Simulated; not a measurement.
# Co4As4Mn4, r2SCAN: a self-consistent calculation at fixed positions

Program: an electronic-structure code (development build), plane waves with its own PAW datasets. The cell is a slab in vacuum. It was generated, and needn't be a real material.

## Input

Lengths are in Å, energies in eV and positions fractional. Keys for the starting density, mixing and convergence are left out.

```yaml
crystal:
  lattice:
    - [7.581801, 0.0, 0.0]
    - [0.025998, 5.39948, 0.0]
    - [0.0, 0.0, 19.89893258]
  atoms:
    - { symbol: Co, position: [0.68557, 0.020635, 0.56192578] }
    - { symbol: Co, position: [0.923628, 0.528795, 0.46859427] }
    - { symbol: Co, position: [0.472608, 0.486912, 0.46147862] }
    - { symbol: Co, position: [0.173008, 0.011811, 0.56731014] }
    - { symbol: As, position: [0.288973, 0.610112, 0.57284141] }
    - { symbol: As, position: [0.316772, 0.127573, 0.47124217] }
    - { symbol: As, position: [0.951036, 0.128295, 0.43024722] }
    - { symbol: As, position: [0.184993, 0.615754, 0.42715859] }
    - { symbol: Mn, position: [0.0543, 0.37344, 0.5643389] }
    - { symbol: Mn, position: [0.553748, 0.875236, 0.46685947] }
    - { symbol: Mn, position: [0.921625, 0.882001, 0.5147367] }
    - { symbol: Mn, position: [0.679034, 0.38066, 0.52185446] }
kpoints:
  mp_grid: { grid: [3, 4, 1], shift: [0.5, 0.0, 0.0] }
magnetization:
  spin_polarized: false
scf:
  occupations: { method: fermi_dirac, width: 0.0233 }
  lower_state_search: "off"
hamiltonian:
  pseudopotentials: { kind: paw }
  xc: r2scan
efield:
  axis: 3
  dipole_correction: true
basis:
  ecutwfc: 500
```

## Result

- Free energy: -55582.1233 eV per cell, -4631.8436 eV per atom (its zero depends on the PAW datasets)
- Energy extrapolated to zero smearing: -55582.1075 eV per cell
- Valence electrons: 188
- k-points at the start of the run: 7
- Spin: not polarised

Electrons near each atom are the smooth valence density's integral over a sphere (radii in Å: Co 1.39, As 1.40, Mn 1.40). The spheres may overlap, only waves up to 11 Å⁻¹ are summed, and the values aren't ionic charges.

| Atom | Electrons |
|---|---|
| Co 1 | 16.81 |
| Co 2 | 17.33 |
| Co 3 | 17.19 |
| Co 4 | 16.94 |
| As 5 | 14.12 |
| As 6 | 14.31 |
| As 7 | 14.15 |
| As 8 | 14.01 |
| Mn 9 | 14.69 |
| Mn 10 | 14.57 |
| Mn 11 | 15.15 |
| Mn 12 | 14.85 |

Long-wave Fourier components of the smooth valence density, as its integral over the cell times exp(-iG·r), in electrons:

| h k l | d, Å | Re | Im |
|---|---|---|---|
| 0 0 1 | 19.899 | -176 | 3.18 |
| 0 0 2 | 9.950 | 144 | -4.93 |
| 1 0 0 | 7.582 | 15.6 | -10.3 |
| 1 0 1 | 7.085 | -12.0 | 8.84 |
| 1 0 -1 | 7.085 | -14.7 | 6.05 |
| 0 0 3 | 6.633 | -98.3 | 4.27 |
| 1 0 2 | 6.030 | 5.33 | -3.15 |
| 1 0 -2 | 6.030 | 9.00 | 3.51 |
| 0 1 0 | 5.399 | -1.43 | -3.58 |
| 0 1 1 | 5.211 | 3.42 | 10.5 |
| 0 1 -1 | 5.211 | -0.40 | -3.61 |
| 1 0 3 | 4.992 | 1.90 | -4.12 |
| 1 0 -3 | 4.992 | 0.16 | -16.3 |
| 0 0 4 | 4.975 | 49.7 | -0.89 |

This state isn't known to be the ground state.
